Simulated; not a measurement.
# WSr2ZnO6, PBE +U: a self-consistent calculation at fixed positions

Program: an electronic-structure code (development build), plane waves with its own PAW datasets. The cell is a known structure type with other elements put in, at an estimated volume. It was generated, and needn't be a real material.

## Input

Lengths are in Å, energies in eV and positions fractional. Keys for the starting density, mixing and convergence are left out.

```yaml
crystal:
  lattice:
    - [0.0, 3.932422, 3.932422]
    - [3.932422, 0.0, 3.932422]
    - [3.932422, 3.932422, 0.0]
  atoms:
    - { symbol: W, position: [0.0, 0.0, 0.0] }
    - { symbol: Sr, position: [0.25, 0.25, 0.25] }
    - { symbol: Sr, position: [0.75, 0.75, 0.75] }
    - { symbol: Zn, position: [0.5, 0.5, 0.5] }
    - { symbol: O, position: [0.776, 0.224, 0.224] }
    - { symbol: O, position: [0.224, 0.776, 0.224] }
    - { symbol: O, position: [0.224, 0.776, 0.776] }
    - { symbol: O, position: [0.776, 0.224, 0.776] }
    - { symbol: O, position: [0.224, 0.224, 0.776] }
    - { symbol: O, position: [0.776, 0.776, 0.224] }
kpoints:
  mp_grid: { grid: [4, 4, 4], shift: [0.0, 0.0, 0.0] }
magnetization:
  spin_polarized: true
scf:
  occupations: { method: cold, width: 0.0506 }
hamiltonian:
  pseudopotentials: { kind: paw }
  xc: pbe
  hubbard:
    projectors: all-electron-ortho-atomic
    sites: [{ species: W, l: d, u_eff: 2.24 }, { species: O, l: p, u_eff: 0.0 }]
    v: [{ species: [W, O], l: [d, p], v: 0.4, r_cut: 2.114 }]
basis:
  ecutwfc: 420
```

## Result

- Free energy: -24200.8814 eV per cell, -2420.0881 eV per atom (its zero depends on the PAW datasets)
- Energy extrapolated to zero smearing: -24200.8814 eV per cell
- Valence electrons: 82
- k-points at the start of the run: 8
- Spin: collinear, with every site's spin moment under 0.01 μB

Electrons near each atom are the smooth valence density's integral over a sphere (radii in Å: W 1.40, Sr 1.40, Zn 1.40, O 0.95). The spheres may overlap, only waves up to 11 Å⁻¹ are summed, and the values aren't ionic charges.

| Atom | Electrons |
|---|---|
| W 1 | 15.77 |
| Sr 2 | 8.03 |
| Sr 3 | 8.03 |
| Zn 4 | 11.33 |
| O 5 | 5.90 |
| O 6 | 5.90 |
| O 7 | 5.90 |
| O 8 | 5.90 |
| O 9 | 5.90 |
| O 10 | 5.90 |

Long-wave Fourier components of the smooth valence density, as its integral over the cell times exp(-iG·r), in electrons:

| h k l | d, Å | Re | Im |
|---|---|---|---|
| 0 0 1 | 4.541 | 5.31 | 0.00 |
| 0 1 0 | 4.541 | 5.31 | 0.00 |
| 1 0 0 | 4.541 | 5.31 | 0.00 |
| 1 1 1 | 4.541 | 5.31 | 0.00 |
| 0 1 1 | 3.932 | 17.4 | 0.00 |
| 1 0 1 | 3.932 | 17.4 | 0.00 |
| 1 1 0 | 3.932 | 17.4 | 0.00 |
| 0 1 -1 | 2.781 | 15.3 | 0.00 |
| 1 0 -1 | 2.781 | 15.3 | 0.00 |
| 1 1 2 | 2.781 | 15.3 | 0.00 |
| 1 2 1 | 2.781 | 15.3 | 0.00 |
| 1 -1 0 | 2.781 | 15.3 | 0.00 |
| 2 1 1 | 2.781 | 15.3 | 0.00 |
| 0 1 2 | 2.371 | -3.14 | 0.00 |

This state isn't known to be the ground state.
